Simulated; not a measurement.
# Li6P2, PBE: a self-consistent calculation at fixed positions

Program: an electronic-structure code (development build), plane waves with its own PAW datasets. The cell is a crystal's, with a point defect. It was generated, and needn't be a real material.

## Input

Lengths are in Å, energies in eV and positions fractional. Keys for the starting density, mixing and convergence are left out.

```yaml
crystal:
  lattice:
    - [2.155812, 3.787571, -0.077205]
    - [-2.075837, 3.741398, -0.053542]
    - [-0.042059, -0.134173, 7.723915]
  atoms:
    - { symbol: Li, position: [0.316888, 0.372226, 0.254412] }
    - { symbol: P, position: [0.658468, 0.670685, 0.753636] }
    - { symbol: P, position: [0.014205, 0.999804, 0.253776] }
    - { symbol: Li, position: [0.017572, 0.979776, 0.743224] }
    - { symbol: Li, position: [0.354382, 0.327302, 0.582888] }
    - { symbol: Li, position: [0.659158, 0.678442, 0.078731] }
    - { symbol: Li, position: [0.317316, 0.356926, 0.921295] }
    - { symbol: Li, position: [0.66812, 0.679946, 0.422144] }
kpoints:
  mp_grid: { grid: [5, 5, 3], shift: [0.0, 0.0, 0.5] }
magnetization:
  spin_polarized: false
scf:
  occupations: { method: fermi_dirac }
  lower_state_search: "off"
hamiltonian:
  pseudopotentials: { kind: paw }
  xc: pbe
basis:
  ecutwfc: 420
```

## Result

- Free energy: -2744.1480 eV per cell, -343.0185 eV per atom (its zero depends on the PAW datasets)
- Energy extrapolated to zero smearing: -2744.1478 eV per cell
- Valence electrons: 28
- k-points at the start of the run: 38
- Spin: not polarised

Electrons near each atom are the smooth valence density's integral over a sphere (radii in Å: Li 1.40, P 1.39). The spheres may overlap, only waves up to 11 Å⁻¹ are summed, and the values aren't ionic charges.

| Atom | Electrons |
|---|---|
| Li 1 | 3.02 |
| P 2 | 4.49 |
| P 3 | 4.36 |
| Li 4 | 2.89 |
| Li 5 | 2.60 |
| Li 6 | 2.72 |
| Li 7 | 2.59 |
| Li 8 | 2.72 |

Long-wave Fourier components of the smooth valence density, as its integral over the cell times exp(-iG·r), in electrons:

| h k l | d, Å | Re | Im |
|---|---|---|---|
| 0 0 1 | 7.720 | -0.17 | 0.11 |
| 0 0 2 | 3.860 | -5.55 | 0.14 |
| 1 1 0 | 3.762 | -1.34 | -0.54 |
| 1 0 0 | 3.722 | -1.78 | 0.01 |
| 0 1 0 | 3.655 | -1.99 | 1.51 |
| 1 1 -1 | 3.429 | -0.57 | 0.45 |
| 1 0 -1 | 3.388 | 0.66 | 0.70 |
| 1 1 1 | 3.337 | 0.23 | -0.63 |
| 1 0 1 | 3.318 | -0.37 | -0.91 |
| 0 1 -1 | 3.313 | -0.04 | 0.44 |
| 0 1 1 | 3.293 | -0.75 | 0.01 |
| 1 1 -2 | 2.742 | -3.65 | -0.08 |
| 1 0 -2 | 2.715 | -3.63 | 0.71 |
| 0 1 -2 | 2.664 | -2.78 | 0.56 |

This state isn't known to be the ground state.
